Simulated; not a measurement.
# Se2TbRb, CAM-B3LYP: a self-consistent calculation at fixed positions

Program: an electronic-structure code (development build), plane waves with its own PAW datasets. The cell is strained, with displaced atoms. It was generated, and needn't be a real material.

## Input

Lengths are in Å, energies in eV and positions fractional. Keys for the starting density, mixing and convergence are left out.

```yaml
crystal:
  lattice:
    - [2.142292, 3.679257, -0.054193]
    - [-2.139121, 3.677426, 0.10009]
    - [-0.28906, -2.402762, 7.788685]
  atoms:
    - { symbol: Se, position: [0.274927, 0.156605, 0.656859] }
    - { symbol: Se, position: [0.778932, 0.756757, 0.28631] }
    - { symbol: Tb, position: [0.485896, 0.416782, 0.467426], spin: 6.0 }
    - { symbol: Rb, position: [0.947995, 0.005722, 0.962959] }
kpoints:
  mp_grid: { grid: [5, 5, 3], shift: [0, 0, 0] }
magnetization:
  spin_polarized: true
scf:
  occupations: { method: fermi_dirac, width: 0.062 }
hamiltonian:
  pseudopotentials: { kind: paw }
  xc: cam_b3lyp
basis:
  ecutwfc: 420
```

## Result

- Free energy: -24222.7679 eV per cell, -6055.6920 eV per atom (its zero depends on the PAW datasets)
- Energy extrapolated to zero smearing: -24222.7679 eV per cell
- Valence electrons: 60
- k-points at the start of the run: 38
- Spin: collinear
- Total spin moment of the cell: about 6.0 μB

Electrons near each atom are the smooth valence density's integral over a sphere (radii in Å: Se 1.40, Tb 1.40, Rb 1.40). The spheres may overlap, only waves up to 11 Å⁻¹ are summed, and the values aren't ionic charges. The spin moments are the program's own, from other spheres that don't overlap.

| Atom | Electrons | Spin moment, μB |
|---|---|---|
| Se 1 | 15.25 | -0.02 |
| Se 2 | 15.25 | -0.02 |
| Tb 3 | 16.66 | 5.97 |
| Rb 4 | 7.47 | 0.00 |

Long-wave Fourier components of the smooth valence density, as its integral over the cell times exp(-iG·r), in electrons:

| h k l | d, Å | Re | Im |
|---|---|---|---|
| 0 0 1 | 7.788 | -21.1 | -3.83 |
| 0 0 2 | 3.894 | 0.87 | 1.70 |
| 0 1 0 | 3.687 | 1.29 | -4.68 |
| 1 1 -1 | 3.626 | -4.81 | -5.00 |
| 1 0 0 | 3.620 | -7.74 | 0.44 |
| 1 0 -1 | 3.584 | -3.35 | 6.70 |
| 1 1 0 | 3.521 | -7.57 | 6.44 |
| 0 1 -1 | 3.453 | -7.03 | 0.44 |
| 0 1 1 | 3.224 | 29.1 | 16.4 |
| 1 1 -2 | 3.095 | 35.0 | -3.42 |
| 1 0 1 | 3.047 | 35.0 | 5.78 |
| 1 0 -2 | 2.983 | 6.84 | -4.88 |
| 1 1 1 | 2.908 | 9.65 | -2.23 |
| 0 1 -2 | 2.804 | 2.53 | -3.93 |

This state isn't known to be the ground state. A hybrid can settle in a wrong state on a partly filled d or f shell, so these values are doubtful.
